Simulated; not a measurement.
# Ru4Li2O12Cd6, r2SCAN: a self-consistent calculation at fixed positions

Program: an electronic-structure code (development build), plane waves with its own PAW datasets. The cell is a slab in vacuum. It was generated, and needn't be a real material.

## Input

Lengths are in Å, energies in eV and positions fractional. Keys for the starting density, mixing and convergence are left out.

```yaml
crystal:
  lattice:
    - [8.99343, 0.0, 0.0]
    - [-0.852436, -5.352524, 0.0]
    - [0.0, 0.0, 23.48052948]
  atoms:
    - { symbol: Ru, position: [0.02008, 0.647439, 0.36239581], spin: 2.0 }
    - { symbol: Ru, position: [0.417226, 0.26418, 0.50300201], spin: 2.0 }
    - { symbol: Ru, position: [0.132219, 0.161773, 0.40982243], spin: -2.0 }
    - { symbol: Ru, position: [0.52717, 0.792105, 0.55781486], spin: -2.0 }
    - { symbol: Li, position: [0.269129, 0.7144, 0.45818139] }
    - { symbol: Li, position: [0.646569, 0.332592, 0.60323562] }
    - { symbol: O, position: [0.961398, 0.292326, 0.39328308] }
    - { symbol: O, position: [0.340955, 0.905793, 0.54162581] }
    - { symbol: O, position: [0.21777, 0.549403, 0.38078986] }
    - { symbol: O, position: [0.610112, 0.16047, 0.52696832] }
    - { symbol: O, position: [0.065996, 0.845685, 0.4403757] }
    - { symbol: O, position: [0.457278, 0.45196, 0.58482346] }
    - { symbol: O, position: [0.346855, 0.098743, 0.42626493] }
    - { symbol: O, position: [0.71886, 0.696293, 0.56498475] }
    - { symbol: O, position: [0.467433, 0.597501, 0.47187396] }
    - { symbol: O, position: [0.852399, 0.24636, 0.62152286] }
    - { symbol: O, position: [0.187695, 0.338997, 0.49314014] }
    - { symbol: O, position: [0.583067, 0.983615, 0.63799794] }
    - { symbol: Cd, position: [0.517802, 0.175634, 0.36200206] }
    - { symbol: Cd, position: [0.903046, 0.786888, 0.50375964] }
    - { symbol: Cd, position: [0.65797, 0.678944, 0.41290546] }
    - { symbol: Cd, position: [0.051096, 0.282725, 0.55354787] }
    - { symbol: Cd, position: [0.777275, 0.186361, 0.45549754] }
    - { symbol: Cd, position: [0.158519, 0.838656, 0.60145876] }
kpoints:
  mp_grid: { grid: [2, 4, 1], shift: [0.0, 0.5, 0.0] }
magnetization:
  spin_polarized: true
scf:
  occupations: { method: fermi_dirac, width: 0.0179 }
hamiltonian:
  pseudopotentials: { kind: paw }
  xc: r2scan
efield:
  axis: 3
  dipole_correction: true
  amplitude: 0.107
basis:
  ecutwfc: 500
```

## Result

- Free energy: -80383.8909 eV per cell, -3349.3288 eV per atom (its zero depends on the PAW datasets)
- Energy extrapolated to zero smearing: -80383.8873 eV per cell
- Valence electrons: 262
- k-points at the start of the run: 4
- Spin: collinear

Electrons near each atom are the smooth valence density's integral over a sphere (radii in Å: Ru 1.40, Li 1.40, O 0.95, Cd 1.40). The spheres may overlap, only waves up to 11 Å⁻¹ are summed, and the values aren't ionic charges. The spin moments are the program's own, from other spheres that don't overlap.

| Atom | Electrons | Spin moment, μB |
|---|---|---|
| Ru 1 | 14.88 | 1.41 |
| Ru 2 | 15.21 | 1.06 |
| Ru 3 | 15.52 | -1.22 |
| Ru 4 | 15.41 | -1.31 |
| Li 5 | 3.23 | 0.00 |
| Li 6 | 3.41 | 0.00 |
| O 7 | 5.73 | -0.06 |
| O 8 | 5.73 | -0.10 |
| O 9 | 5.56 | 0.15 |
| O 10 | 5.66 | 0.03 |
| O 11 | 5.74 | -0.11 |
| O 12 | 5.60 | -0.19 |
| O 13 | 5.68 | -0.03 |
| O 14 | 5.61 | -0.35 |
| O 15 | 5.67 | 0.13 |
| O 16 | 5.28 | 0.86 |
| O 17 | 5.71 | -0.03 |
| O 18 | 5.30 | -0.87 |
| Cd 19 | 18.64 | -0.01 |
| Cd 20 | 18.78 | 0.00 |
| Cd 21 | 18.69 | 0.00 |
| Cd 22 | 18.95 | 0.01 |
| Cd 23 | 18.72 | 0.00 |
| Cd 24 | 18.64 | 0.00 |

Long-wave Fourier components of the smooth valence density, as its integral over the cell times exp(-iG·r), in electrons:

| h k l | d, Å | Re | Im |
|---|---|---|---|
| 0 0 1 | 23.480 | -225 | -23.0 |
| 0 0 2 | 11.740 | 134 | 29.0 |
| 1 0 0 | 8.882 | 2.37 | -0.06 |
| 1 0 1 | 8.307 | 0.70 | -2.78 |
| 1 0 -1 | 8.307 | -5.31 | 1.10 |
| 0 0 3 | 7.827 | -35.5 | -14.2 |
| 1 0 2 | 7.083 | -5.83 | 6.88 |
| 1 0 -2 | 7.083 | 8.98 | -0.20 |
| 1 0 3 | 5.872 | 13.5 | -11.3 |
| 1 0 -3 | 5.872 | -12.0 | -2.07 |
| 0 0 4 | 5.870 | -29.0 | -10.1 |
| 0 1 0 | 5.353 | 15.6 | -8.87 |
| 0 1 1 | 5.219 | -24.9 | 15.7 |
| 0 1 -1 | 5.219 | -2.25 | -0.53 |

This state isn't known to be the ground state.
